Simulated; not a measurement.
# Lu7Se2Pt2, PBE: a self-consistent calculation at fixed positions

Program: an electronic-structure code (development build), plane waves with its own PAW datasets. The cell is a known structure type with other elements put in, at an estimated volume. It was generated, and needn't be a real material.

## Input

Lengths are in Å, energies in eV and positions fractional. Keys for the starting density, mixing and convergence are left out.

```yaml
crystal:
  lattice:
    - [-1.911396, 7.475118, 4.649582]
    - [3.822792, 0.0, 0.0]
    - [1.911396, 7.475118, -4.649582]
  atoms:
    - { symbol: Lu, position: [0.0008, 0.0008, 0.9992] }
    - { symbol: Se, position: [0.2673, 0.7673, 0.7327] }
    - { symbol: Lu, position: [0.9094, 0.2657, 0.378] }
    - { symbol: Lu, position: [0.622, 0.2657, 0.0906] }
    - { symbol: Pt, position: [0.696, 0.9325, 0.831] }
    - { symbol: Pt, position: [0.169, 0.9325, 0.304] }
    - { symbol: Lu, position: [0.3102, 0.6267, 0.0568] }
    - { symbol: Lu, position: [0.9432, 0.6267, 0.6898] }
    - { symbol: Lu, position: [0.2868, 0.4172, 0.4524] }
    - { symbol: Lu, position: [0.5476, 0.4172, 0.7132] }
    - { symbol: Se, position: [0.6611, 0.6611, 0.3389] }
kpoints:
  mp_grid: { grid: [3, 5, 3], shift: [0.0, 0.0, 0.0] }
magnetization:
  spin_polarized: false
scf:
  occupations: { method: fermi_dirac, width: 0.0501 }
  lower_state_search: "off"
hamiltonian:
  pseudopotentials: { kind: paw }
  xc: pbe
basis:
  ecutwfc: 420
```

## Result

- Free energy: -139123.1606 eV per cell, -12647.5601 eV per atom (its zero depends on the PAW datasets)
- Energy extrapolated to zero smearing: -139123.1201 eV per cell
- Valence electrons: 243
- k-points at the start of the run: 16
- Spin: not polarised

Electrons near each atom are the smooth valence density's integral over a sphere (radii in Å: Lu 1.40, Se 1.40, Pt 1.40). The spheres may overlap, only waves up to 11 Å⁻¹ are summed, and the values aren't ionic charges.

| Atom | Electrons |
|---|---|
| Lu 1 | 22.74 |
| Se 2 | 15.09 |
| Lu 3 | 22.84 |
| Lu 4 | 22.84 |
| Pt 5 | 17.16 |
| Pt 6 | 17.16 |
| Lu 7 | 22.97 |
| Lu 8 | 22.97 |
| Lu 9 | 22.91 |
| Lu 10 | 22.91 |
| Se 11 | 15.10 |

Long-wave Fourier components of the smooth valence density, as its integral over the cell times exp(-iG·r), in electrons:

| h k l | d, Å | Re | Im |
|---|---|---|---|
| 0 0 1 | 7.896 | 4.84 | 1.73 |
| 1 0 0 | 7.896 | 4.84 | -1.73 |
| 1 0 1 | 7.475 | -24.8 | 0.00 |
| 1 0 -1 | 4.650 | 0.43 | 14.9 |
| 1 0 2 | 4.392 | 2.17 | -1.74 |
| 2 0 1 | 4.392 | 2.17 | 1.74 |
| 0 0 2 | 3.948 | -7.44 | 6.31 |
| 2 0 0 | 3.948 | -7.44 | -6.31 |
| 2 0 2 | 3.738 | -7.84 | 0.00 |
| 0 1 1 | 3.704 | 8.07 | 0.00 |
| 1 -1 0 | 3.704 | 8.07 | 0.00 |
| 0 1 0 | 3.536 | -26.0 | 3.12 |
| 1 -1 -1 | 3.536 | -26.0 | 3.12 |
| 0 1 2 | 3.196 | 11.8 | -3.83 |

This state isn't known to be the ground state.
